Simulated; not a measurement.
# CaCd2Sb2, r2SCAN: a self-consistent calculation at fixed positions

Program: an electronic-structure code (development build), plane waves with its own PAW datasets. The cell is a crystal's, with a point defect. It was generated, and needn't be a real material.

## Input

Lengths are in Å, energies in eV and positions fractional. Keys for the starting density, mixing and convergence are left out.

```yaml
crystal:
  lattice:
    - [2.298808, 3.986158, 0.001798]
    - [-2.299376, 3.986486, 0.001785]
    - [2.1e-05, 0.003381, 7.519461]
  atoms:
    - { symbol: Ca, position: [0.287761, 0.341824, 0.630112] }
    - { symbol: Cd, position: [0.65751, 0.676068, 0.385068] }
    - { symbol: Sb, position: [0.337272, 0.289959, 0.22059] }
    - { symbol: Sb, position: [0.634347, 0.688417, 0.758158] }
    - { symbol: Cd, position: [0.007851, 0.964194, 0.998359] }
kpoints:
  mp_grid: { grid: [5, 5, 3], shift: [0.0, 0.0, 0.5] }
magnetization:
  spin_polarized: false
scf:
  occupations: { method: gaussian, width: 0.0706 }
  lower_state_search: "off"
hamiltonian:
  pseudopotentials: { kind: paw }
  xc: r2scan
basis:
  ecutwfc: 500
```

## Result

- Free energy: -31357.5507 eV per cell, -6271.5101 eV per atom (its zero depends on the PAW datasets)
- Energy extrapolated to zero smearing: -31357.5500 eV per cell
- Valence electrons: 80
- k-points at the start of the run: 38
- Spin: not polarised

Electrons near each atom are the smooth valence density's integral over a sphere (radii in Å: Ca 1.40, Cd 1.40, Sb 1.40). The spheres may overlap, only waves up to 11 Å⁻¹ are summed, and the values aren't ionic charges.

| Atom | Electrons |
|---|---|
| Ca 1 | 8.63 |
| Cd 2 | 18.80 |
| Sb 3 | 13.18 |
| Sb 4 | 13.35 |
| Cd 5 | 18.54 |

Long-wave Fourier components of the smooth valence density, as its integral over the cell times exp(-iG·r), in electrons:

| h k l | d, Å | Re | Im |
|---|---|---|---|
| 0 0 1 | 7.519 | 1.78 | -5.39 |
| 1 1 0 | 3.986 | -9.60 | -7.87 |
| 0 1 0 | 3.983 | -2.33 | 11.3 |
| 1 0 0 | 3.983 | -7.53 | 4.56 |
| 0 0 2 | 3.760 | -3.62 | 6.18 |
| 1 1 1 | 3.523 | 26.0 | 14.2 |
| 1 1 -1 | 3.521 | 17.3 | 5.58 |
| 0 1 1 | 3.521 | 14.7 | -3.66 |
| 1 0 1 | 3.520 | 17.2 | -4.13 |
| 0 1 -1 | 3.519 | 27.4 | -5.00 |
| 1 0 -1 | 3.519 | 23.9 | -9.91 |
| 1 1 2 | 2.736 | 38.0 | 1.71 |
| 0 1 2 | 2.735 | -2.51 | 2.25 |
| 1 0 2 | 2.735 | 2.58 | -2.93 |

This state isn't known to be the ground state.
